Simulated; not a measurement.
# PrSi2Fe2, r2SCAN: a self-consistent calculation at fixed positions

Program: an electronic-structure code (development build), plane waves with its own PAW datasets. The cell is disordered. It was generated, and needn't be a real material.

## Input

Lengths are in Å, energies in eV and positions fractional. Keys for the starting density, mixing and convergence are left out.

```yaml
crystal:
  lattice:
    - [4.095557, -0.022982, -0.427695]
    - [0.273454, 4.214923, -1.033653]
    - [0.504198, 0.446619, 4.603147]
  atoms:
    - { symbol: Pr, position: [0.480171, 0.912978, 0.361932] }
    - { symbol: Si, position: [0.923129, 0.349373, 0.482543] }
    - { symbol: Si, position: [0.451833, 0.466875, 0.724688] }
    - { symbol: Fe, position: [0.016551, 0.549419, 0.053819] }
    - { symbol: Fe, position: [0.850152, 0.037546, 0.874323] }
kpoints:
  mp_grid: { grid: [5, 4, 4], shift: [0.0, 0.0, 0.0] }
magnetization:
  spin_polarized: false
scf:
  occupations: { method: fermi_dirac }
  lower_state_search: standard
hamiltonian:
  pseudopotentials: { kind: paw }
  xc: r2scan
basis:
  ecutwfc: 500
```

## Result

- Free energy: -17195.3065 eV per cell, -3439.0613 eV per atom (its zero depends on the PAW datasets)
- Energy extrapolated to zero smearing: -17195.1287 eV per cell
- Valence electrons: 53
- k-points at the start of the run: 42
- Spin: not polarised

Electrons near each atom are the smooth valence density's integral over a sphere (radii in Å: Pr 1.40, Si 1.40, Fe 1.40). The spheres may overlap, only waves up to 11 Å⁻¹ are summed, and the values aren't ionic charges.

| Atom | Electrons |
|---|---|
| Pr 1 | 10.65 |
| Si 2 | 3.78 |
| Si 3 | 3.73 |
| Fe 4 | 15.96 |
| Fe 5 | 15.70 |

Long-wave Fourier components of the smooth valence density, as its integral over the cell times exp(-iG·r), in electrons:

| h k l | d, Å | Re | Im |
|---|---|---|---|
| 0 0 1 | 4.609 | 14.2 | 0.54 |
| 0 1 0 | 4.293 | 3.99 | 3.08 |
| 1 0 0 | 4.104 | 12.9 | 8.72 |
| 0 1 -1 | 3.379 | -11.2 | -6.22 |
| 1 1 0 | 3.098 | -5.47 | 8.16 |
| 1 0 1 | 3.089 | 11.4 | 9.49 |
| 1 0 -1 | 3.041 | 25.7 | 1.34 |
| 0 1 1 | 2.948 | 0.67 | 7.52 |
| 1 -1 0 | 2.850 | -11.2 | 10.6 |
| 1 1 -1 | 2.681 | 4.91 | -0.96 |
| 1 -1 1 | 2.542 | -10.1 | 13.0 |
| 1 1 1 | 2.474 | -6.77 | 21.8 |
| 1 -1 -1 | 2.321 | 1.84 | -5.08 |
| 0 0 2 | 2.304 | 6.88 | 6.89 |

This state isn't known to be the ground state.
